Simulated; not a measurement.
# Tl4O6C2Yb6Zn6Sn6, a composed functional: a self-consistent calculation at fixed positions

Program: an electronic-structure code (development build), plane waves with its own PAW datasets. The cell is a stack of two films. It was generated, and needn't be a real material.

## Input

Lengths are in Å, energies in eV and positions fractional. Keys for the starting density, mixing and convergence are left out.

```yaml
crystal:
  lattice:
    - [5.104842, -0.01702, -0.001658]
    - [0.025488, -7.303196, 0.018905]
    - [-0.005884, -0.044797, 17.596785]
  atoms:
    - { symbol: Tl, position: [0.814237, 0.915825, 0.189588] }
    - { symbol: Tl, position: [0.828678, 0.412376, 0.115679] }
    - { symbol: Tl, position: [0.319431, 0.79797, 0.074692] }
    - { symbol: Tl, position: [0.320283, 0.54462, 0.235934] }
    - { symbol: O, position: [0.110831, 0.257912, 0.212732] }
    - { symbol: O, position: [0.08782, 0.081603, 0.083771] }
    - { symbol: O, position: [0.530717, 0.082225, 0.088293] }
    - { symbol: O, position: [0.538533, 0.256003, 0.211289] }
    - { symbol: O, position: [0.311615, 0.96679, 0.247057] }
    - { symbol: O, position: [0.337919, 0.352437, 0.050722] }
    - { symbol: C, position: [0.313274, 0.17814, 0.230439] }
    - { symbol: C, position: [0.323942, 0.174758, 0.083541] }
    - { symbol: Yb, position: [0.354555, 0.054167, 0.431701] }
    - { symbol: Yb, position: [0.852957, 0.067366, 0.657882] }
    - { symbol: Yb, position: [0.361046, 0.049438, 0.881777] }
    - { symbol: Yb, position: [0.347773, 0.549617, 0.429345] }
    - { symbol: Yb, position: [0.857935, 0.559295, 0.657562] }
    - { symbol: Yb, position: [0.327276, 0.561071, 0.879926] }
    - { symbol: Zn, position: [0.864518, 0.857677, 0.502781] }
    - { symbol: Zn, position: [0.349591, 0.86286, 0.730206] }
    - { symbol: Zn, position: [0.870327, 0.878271, 0.949218] }
    - { symbol: Zn, position: [0.872262, 0.352595, 0.356168] }
    - { symbol: Zn, position: [0.347199, 0.372141, 0.581981] }
    - { symbol: Zn, position: [0.873377, 0.352834, 0.797262] }
    - { symbol: Sn, position: [0.850114, 0.273403, 0.498852] }
    - { symbol: Sn, position: [0.351848, 0.292407, 0.731159] }
    - { symbol: Sn, position: [0.865534, 0.279089, 0.94857] }
    - { symbol: Sn, position: [0.876988, 0.782065, 0.362454] }
    - { symbol: Sn, position: [0.35209, 0.772875, 0.575726] }
    - { symbol: Sn, position: [0.849706, 0.772356, 0.794614] }
kpoints:
  mp_grid: { grid: [4, 3, 1], shift: [0.5, 0.0, 0.0] }
magnetization:
  spin_polarized: false
scf:
  occupations: { method: fermi_dirac, width: 0.0668 }
  lower_state_search: "off"
hamiltonian:
  pseudopotentials: { kind: paw }
  xc:
    exchange: { pbe: { weight: 1.0, kappa: 1.02, mu: 0.2321 } }
    correlation: { pbe: { weight: 1.0, beta: 0.0627 } }
basis:
  ecutwfc: 420
```

## Result

- Free energy: -188946.0755 eV per cell, -6298.2025 eV per atom (its zero depends on the PAW datasets)
- Energy extrapolated to zero smearing: -188945.8976 eV per cell
- Valence electrons: 396
- k-points at the start of the run: 6
- Spin: not polarised

Electrons near each atom are the smooth valence density's integral over a sphere (radii in Å: Tl 1.40, O 0.95, C 1.06, Yb 1.40, Zn 1.40, Sn 1.40). The spheres may overlap, only waves up to 11 Å⁻¹ are summed, and the values aren't ionic charges.

| Atom | Electrons |
|---|---|
| Tl 1 | 11.18 |
| Tl 2 | 11.20 |
| Tl 3 | 11.25 |
| Tl 4 | 11.25 |
| O 5 | 6.04 |
| O 6 | 5.80 |
| O 7 | 6.00 |
| O 8 | 5.88 |
| O 9 | 5.56 |
| O 10 | 5.71 |
| C 11 | 5.40 |
| C 12 | 5.37 |
| Yb 13 | 21.98 |
| Yb 14 | 22.03 |
| Yb 15 | 22.02 |
| Yb 16 | 22.05 |
| Yb 17 | 22.06 |
| Yb 18 | 21.96 |
| Zn 19 | 11.23 |
| Zn 20 | 11.16 |
| Zn 21 | 11.04 |
| Zn 22 | 11.03 |
| Zn 23 | 11.18 |
| Zn 24 | 11.23 |
| Sn 25 | 12.33 |
| Sn 26 | 12.34 |
| Sn 27 | 12.21 |
| Sn 28 | 12.27 |
| Sn 29 | 12.31 |
| Sn 30 | 12.34 |

Long-wave Fourier components of the smooth valence density, as its integral over the cell times exp(-iG·r), in electrons:

| h k l | d, Å | Re | Im |
|---|---|---|---|
| 0 0 1 | 17.597 | -20.7 | 32.2 |
| 0 0 2 | 8.798 | 3.09 | 8.64 |
| 0 1 0 | 7.303 | 6.98 | -13.5 |
| 0 1 1 | 6.758 | 4.34 | -14.2 |
| 0 1 -1 | 6.733 | 19.7 | -7.94 |
| 0 0 3 | 5.865 | -19.8 | -12.4 |
| 0 1 2 | 5.634 | -1.06 | -6.35 |
| 0 1 -2 | 5.605 | 19.3 | 4.40 |
| 1 0 0 | 5.105 | 0.86 | -24.0 |
| 1 0 -1 | 4.904 | 8.66 | -19.0 |
| 1 0 1 | 4.902 | -18.8 | -0.79 |
| 0 1 3 | 4.585 | -6.28 | -0.15 |
| 0 1 -3 | 4.562 | -1.84 | 4.27 |
| 1 0 -2 | 4.417 | -43.1 | 3.32 |

This state isn't known to be the ground state.
